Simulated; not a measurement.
# Pd2Br4, r2SCAN: a self-consistent calculation at fixed positions

Program: an electronic-structure code (development build), plane waves with its own PAW datasets. The cell is a known structure type with other elements put in, at an estimated volume. It was generated, and needn't be a real material.

## Input

Lengths are in Å, energies in eV and positions fractional. Keys for the starting density, mixing and convergence are left out.

```yaml
crystal:
  lattice:
    - [6.108669, 0.0, 0.0]
    - [0.0, 6.183054, 0.0]
    - [0.0, 0.0, 4.272349]
  atoms:
    - { symbol: Pd, position: [0.0, 0.0, 0.0] }
    - { symbol: Pd, position: [0.5, 0.5, 0.5] }
    - { symbol: Br, position: [0.267, 0.35, 0.0] }
    - { symbol: Br, position: [0.733, 0.65, 0.0] }
    - { symbol: Br, position: [0.767, 0.15, 0.5] }
    - { symbol: Br, position: [0.233, 0.85, 0.5] }
kpoints:
  mp_grid: { grid: [3, 3, 4], shift: [0.5, 0.5, 0.5] }
magnetization:
  spin_polarized: false
scf:
  occupations: { method: gaussian, width: 0.0455 }
  lower_state_search: "off"
hamiltonian:
  pseudopotentials: { kind: paw }
  xc: r2scan
basis:
  ecutwfc: 500
```

## Result

- Free energy: -25144.4786 eV per cell, -4190.7464 eV per atom (its zero depends on the PAW datasets)
- Energy extrapolated to zero smearing: -25144.4771 eV per cell
- Valence electrons: 64
- k-points at the start of the run: 8
- Spin: not polarised

Electrons near each atom are the smooth valence density's integral over a sphere (radii in Å: Pd 1.40, Br 1.40). The spheres may overlap, only waves up to 11 Å⁻¹ are summed, and the values aren't ionic charges.

| Atom | Electrons |
|---|---|
| Pd 1 | 16.95 |
| Pd 2 | 16.95 |
| Br 3 | 6.01 |
| Br 4 | 6.01 |
| Br 5 | 6.01 |
| Br 6 | 6.01 |

Long-wave Fourier components of the smooth valence density, as the integral over the cell of the density times exp(-iG·r), in electrons:

| h k l | d, Å | Re | Im |
|---|---|---|---|
| 1 1 0 | 4.346 | 29.7 | 0.00 |
| 1 -1 0 | 4.346 | 29.7 | 0.00 |
| 0 1 1 | 3.515 | 17.3 | 0.00 |
| 0 1 -1 | 3.515 | 17.3 | 0.00 |
| 1 0 1 | 3.501 | 24.2 | 0.00 |
| 1 0 -1 | 3.501 | 24.2 | 0.00 |
| 0 2 0 | 3.091 | 20.1 | 0.00 |
| 2 0 0 | 3.054 | 12.3 | 0.00 |
| 1 1 1 | 3.047 | -9.35 | 0.00 |
| 1 1 -1 | 3.047 | -9.35 | 0.00 |
| 1 -1 1 | 3.047 | 9.35 | 0.00 |
| 1 -1 -1 | 3.047 | 9.35 | 0.00 |
| 1 2 0 | 2.758 | 8.85 | 0.00 |
| 1 -2 0 | 2.758 | -8.85 | 0.00 |

This state isn't known to be the ground state.
